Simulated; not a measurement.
# Sb6Zn7Na2, LDA: a self-consistent calculation at fixed positions

Program: an electronic-structure code (development build), plane waves with its own PAW datasets. The cell is a crystal's, with a point defect. It was generated, and needn't be a real material.

## Input

Lengths are in Å, energies in eV and positions fractional. Keys for the starting density, mixing and convergence are left out.

```yaml
crystal:
  lattice:
    - [4.594128, -0.059092, -0.114814]
    - [2.245884, 3.710394, -0.120022]
    - [-0.60608, -0.38166, 23.502751]
  atoms:
    - { symbol: Sb, position: [0.671693, 0.655861, 0.746455] }
    - { symbol: Sb, position: [0.319989, 0.347345, 0.25576] }
    - { symbol: Sb, position: [0.711196, 0.683118, 0.091719] }
    - { symbol: Sb, position: [0.312523, 0.323244, 0.587896] }
    - { symbol: Sb, position: [0.760737, 0.690025, 0.411201] }
    - { symbol: Sb, position: [0.311762, 0.393043, 0.906819] }
    - { symbol: Zn, position: [0.65728, 0.665626, 0.60941] }
    - { symbol: Zn, position: [0.280433, 0.427443, 0.116321] }
    - { symbol: Zn, position: [0.328872, 0.385695, 0.375709] }
    - { symbol: Zn, position: [0.734663, 0.623641, 0.20315] }
    - { symbol: Zn, position: [0.375091, 0.262801, 0.699306] }
    - { symbol: Zn, position: [0.654981, 0.693917, 0.302816] }
    - { symbol: Zn, position: [0.244876, 0.376494, 0.804372] }
    - { symbol: Na, position: [0.939005, 0.054033, 0.006782] }
    - { symbol: Na, position: [0.949117, 0.018053, 0.498284] }
kpoints:
  mp_grid: { grid: [5, 5, 1], shift: [0.5, 0.5, 0.0] }
magnetization:
  spin_polarized: false
scf:
  occupations: { method: fermi_dirac }
  lower_state_search: "off"
hamiltonian:
  pseudopotentials: { kind: paw }
  xc: lda
basis:
  ecutwfc: 420
```

## Result

- Free energy: -63670.2999 eV per cell, -4244.6867 eV per atom (its zero depends on the PAW datasets)
- Energy extrapolated to zero smearing: -63670.2348 eV per cell
- Valence electrons: 192
- k-points at the start of the run: 13
- Spin: not polarised

Electrons near each atom are the smooth valence density's integral over a sphere (radii in Å: Sb 1.40, Zn 1.40, Na 1.40). The spheres may overlap, only waves up to 11 Å⁻¹ are summed, and the values aren't ionic charges.

| Atom | Electrons |
|---|---|
| Sb 1 | 13.17 |
| Sb 2 | 13.18 |
| Sb 3 | 13.31 |
| Sb 4 | 13.30 |
| Sb 5 | 13.29 |
| Sb 6 | 12.99 |
| Zn 7 | 11.23 |
| Zn 8 | 11.29 |
| Zn 9 | 11.27 |
| Zn 10 | 11.29 |
| Zn 11 | 11.28 |
| Zn 12 | 11.35 |
| Zn 13 | 11.30 |
| Na 14 | 8.23 |
| Na 15 | 8.27 |

Long-wave Fourier components of the smooth valence density, as its integral over the cell times exp(-iG·r), in electrons:

| h k l | d, Å | Re | Im |
|---|---|---|---|
| 0 0 1 | 23.470 | -10.2 | -9.30 |
| 0 0 2 | 11.735 | -20.7 | -10.2 |
| 0 0 3 | 7.823 | 7.13 | -7.79 |
| 0 0 4 | 5.867 | -10.9 | -9.18 |
| 0 0 5 | 4.694 | 3.69 | 5.19 |
| 1 0 0 | 3.960 | -30.6 | -2.44 |
| 1 0 -1 | 3.922 | -10.7 | -4.24 |
| 0 0 6 | 3.912 | -43.5 | 4.86 |
| 1 0 1 | 3.888 | 24.8 | -10.9 |
| 1 1 0 | 3.863 | -57.8 | 18.6 |
| 1 1 -1 | 3.849 | 13.9 | 1.00 |
| 1 0 -2 | 3.782 | 17.1 | -1.19 |
| 1 1 1 | 3.775 | 2.22 | 8.28 |
| 0 1 0 | 3.737 | -56.3 | -2.37 |

This state isn't known to be the ground state.
